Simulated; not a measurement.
# Ir3ScSi, PBE: a self-consistent calculation at fixed positions

Program: an electronic-structure code (development build), plane waves with its own PAW datasets. The cell is a known structure type with other elements put in, at an estimated volume. It was generated, and needn't be a real material.

## Input

Lengths are in Å, energies in eV and positions fractional. Keys for the starting density, mixing and convergence are left out.

```yaml
crystal:
  lattice:
    - [4.165194, 0.0, 0.0]
    - [0.0, 4.165194, 0.0]
    - [0.0, 0.0, 4.165194]
  atoms:
    - { symbol: Ir, position: [0.0, 0.5, 0.5] }
    - { symbol: Ir, position: [0.5, 0.0, 0.5] }
    - { symbol: Ir, position: [0.5, 0.5, 0.0] }
    - { symbol: Sc, position: [0.0, 0.0, 0.0] }
    - { symbol: Si, position: [0.5, 0.5, 0.5] }
kpoints:
  mp_grid: { grid: [4, 4, 4], shift: [0.5, 0.5, 0.5] }
magnetization:
  spin_polarized: false
scf:
  occupations: { method: fermi_dirac }
  lower_state_search: "off"
hamiltonian:
  pseudopotentials: { kind: paw }
  xc: pbe
basis:
  ecutwfc: 420
```

## Result

- Free energy: -38576.2390 eV per cell, -7715.2478 eV per atom (its zero depends on the PAW datasets)
- Energy extrapolated to zero smearing: -38576.2271 eV per cell
- Valence electrons: 66
- k-points at the start of the run: 4
- Spin: not polarised

Electrons near each atom are the smooth valence density's integral over a sphere (radii in Å: Ir 1.40, Sc 1.40, Si 1.40). The spheres may overlap, only waves up to 11 Å⁻¹ are summed, and the values aren't ionic charges.

| Atom | Electrons |
|---|---|
| Ir 1 | 16.52 |
| Ir 2 | 16.52 |
| Ir 3 | 16.52 |
| Sc 4 | 9.57 |
| Si 5 | 7.31 |

Long-wave Fourier components of the smooth valence density, as its integral over the cell times exp(-iG·r), in electrons:

| h k l | d, Å | Re | Im |
|---|---|---|---|
| 0 0 1 | 4.165 | -6.93 | 0.00 |
| 0 1 0 | 4.165 | -6.93 | 0.00 |
| 1 0 0 | 4.165 | -6.93 | 0.00 |
| 0 1 1 | 2.945 | -2.57 | 0.00 |
| 0 1 -1 | 2.945 | -2.57 | 0.00 |
| 1 0 1 | 2.945 | -2.57 | 0.00 |
| 1 0 -1 | 2.945 | -2.57 | 0.00 |
| 1 1 0 | 2.945 | -2.57 | 0.00 |
| 1 -1 0 | 2.945 | -2.57 | 0.00 |
| 1 1 1 | 2.405 | 27.5 | 0.00 |
| 1 1 -1 | 2.405 | 27.5 | 0.00 |
| 1 -1 1 | 2.405 | 27.5 | 0.00 |
| 1 -1 -1 | 2.405 | 27.5 | 0.00 |
| 0 0 2 | 2.083 | 22.8 | 0.00 |

This state isn't known to be the ground state.
